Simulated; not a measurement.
# O12Ba4Cr4, PBE +U: a self-consistent calculation at fixed positions

Program: an electronic-structure code (development build), plane waves with its own PAW datasets. The cell is a known structure type with other elements put in, at an estimated volume. It was generated, and needn't be a real material.

## Input

Lengths are in Å, energies in eV and positions fractional. Keys for the starting density, mixing and convergence are left out.

```yaml
crystal:
  lattice:
    - [5.67365905, 0.0, 4.79330664]
    - [-2.83683002, 4.9135376, 0.0]
    - [5.67365905, 0.0, -4.79330664]
  atoms:
    - { symbol: O, position: [0.19975, 0.299, 0.94975] }
    - { symbol: O, position: [0.69975, 0.299, 0.44975] }
    - { symbol: O, position: [0.30025, 0.1495, 0.55025] }
    - { symbol: O, position: [0.80025, 0.1495, 0.05025] }
    - { symbol: O, position: [0.4755, 0.8505, 0.2255] }
    - { symbol: O, position: [0.9755, 0.8505, 0.7255] }
    - { symbol: O, position: [0.30025, 0.701, 0.55025] }
    - { symbol: O, position: [0.80025, 0.701, 0.05025] }
    - { symbol: O, position: [0.19975, 0.8505, 0.94975] }
    - { symbol: O, position: [0.69975, 0.8505, 0.44975] }
    - { symbol: O, position: [0.0245, 0.1495, 0.2745] }
    - { symbol: O, position: [0.5245, 0.1495, 0.7745] }
    - { symbol: Ba, position: [0.04165, 0.6667, 0.29165] }
    - { symbol: Ba, position: [0.54165, 0.6667, 0.79165] }
    - { symbol: Ba, position: [0.4583, 0.3333, 0.2083] }
    - { symbol: Ba, position: [0.9583, 0.3333, 0.7083] }
    - { symbol: Cr, position: [0.0, 0.0, 0.0] }
    - { symbol: Cr, position: [0.5, 0.0, 0.5] }
    - { symbol: Cr, position: [0.25, 0.0, 0.75] }
    - { symbol: Cr, position: [0.75, 0.0, 0.25] }
kpoints:
  mp_grid: { grid: [3, 4, 3], shift: [0.0, 0.0, 0.0] }
magnetization:
  spin_polarized: true
scf:
  occupations: { method: fermi_dirac, width: 0.0782 }
hamiltonian:
  pseudopotentials: { kind: paw }
  xc: pbe
  hubbard:
    projectors: all-electron-ortho-atomic
    sites:
      - { species: Cr, l: d, u_eff: 4.54 }
      - { species: O, l: p, u_eff: 5.46 }
basis:
  ecutwfc: 420
```

## Result

- Free energy: -44094.7480 eV per cell, -2204.7374 eV per atom (its zero depends on the PAW datasets)
- Energy extrapolated to zero smearing: -44094.7462 eV per cell
- Valence electrons: 168
- k-points at the start of the run: 14
- Spin: collinear
- Total spin moment of the cell: about 8.0 μB

Electrons near each atom are the smooth valence density's integral over a sphere (radii in Å: O 0.95, Ba 1.40, Cr 1.40). The spheres may overlap, only waves up to 11 Å⁻¹ are summed, and the values aren't ionic charges. The spin moments are the program's own, from other spheres that don't overlap.

| Atom | Electrons | Spin moment, μB |
|---|---|---|
| O 1 | 5.79 | -0.08 |
| O 2 | 5.79 | -0.08 |
| O 3 | 5.79 | -0.07 |
| O 4 | 5.79 | -0.07 |
| O 5 | 5.79 | -0.08 |
| O 6 | 5.79 | -0.08 |
| O 7 | 5.79 | -0.08 |
| O 8 | 5.79 | -0.08 |
| O 9 | 5.79 | -0.07 |
| O 10 | 5.79 | -0.07 |
| O 11 | 5.79 | -0.08 |
| O 12 | 5.79 | -0.08 |
| Ba 13 | 7.34 | 0.00 |
| Ba 14 | 7.34 | 0.00 |
| Ba 15 | 7.34 | 0.00 |
| Ba 16 | 7.34 | 0.00 |
| Cr 17 | 15.02 | 1.83 |
| Cr 18 | 15.02 | 1.83 |
| Cr 19 | 15.02 | 1.83 |
| Cr 20 | 15.02 | 1.83 |

Long-wave Fourier components of the smooth valence density, as its integral over the cell times exp(-iG·r), in electrons:

| h k l | d, Å | Re | Im |
|---|---|---|---|
| 0 1 0 | 4.913 | 52.7 | 0.00 |
| 1 -1 1 | 4.913 | 52.8 | 0.00 |
| 1 0 1 | 4.913 | 52.7 | 0.00 |
| 1 1 -1 | 3.431 | -1.77 | 0.00 |
| 1 -1 -1 | 3.431 | 1.77 | 0.00 |
| 0 1 -2 | 3.431 | 1.76 | 0.00 |
| 2 -1 0 | 3.431 | -1.76 | 0.00 |
| 0 0 2 | 3.431 | -1.75 | 0.00 |
| 2 0 0 | 3.431 | 1.75 | 0.00 |
| 1 -2 1 | 2.837 | 31.7 | 0.00 |
| 1 1 1 | 2.837 | 31.5 | 0.00 |
| 2 -1 2 | 2.837 | 31.7 | 0.01 |
| 0 2 0 | 2.457 | 4.98 | 0.00 |
| 2 -2 2 | 2.457 | 5.15 | 0.00 |

This state isn't known to be the ground state.
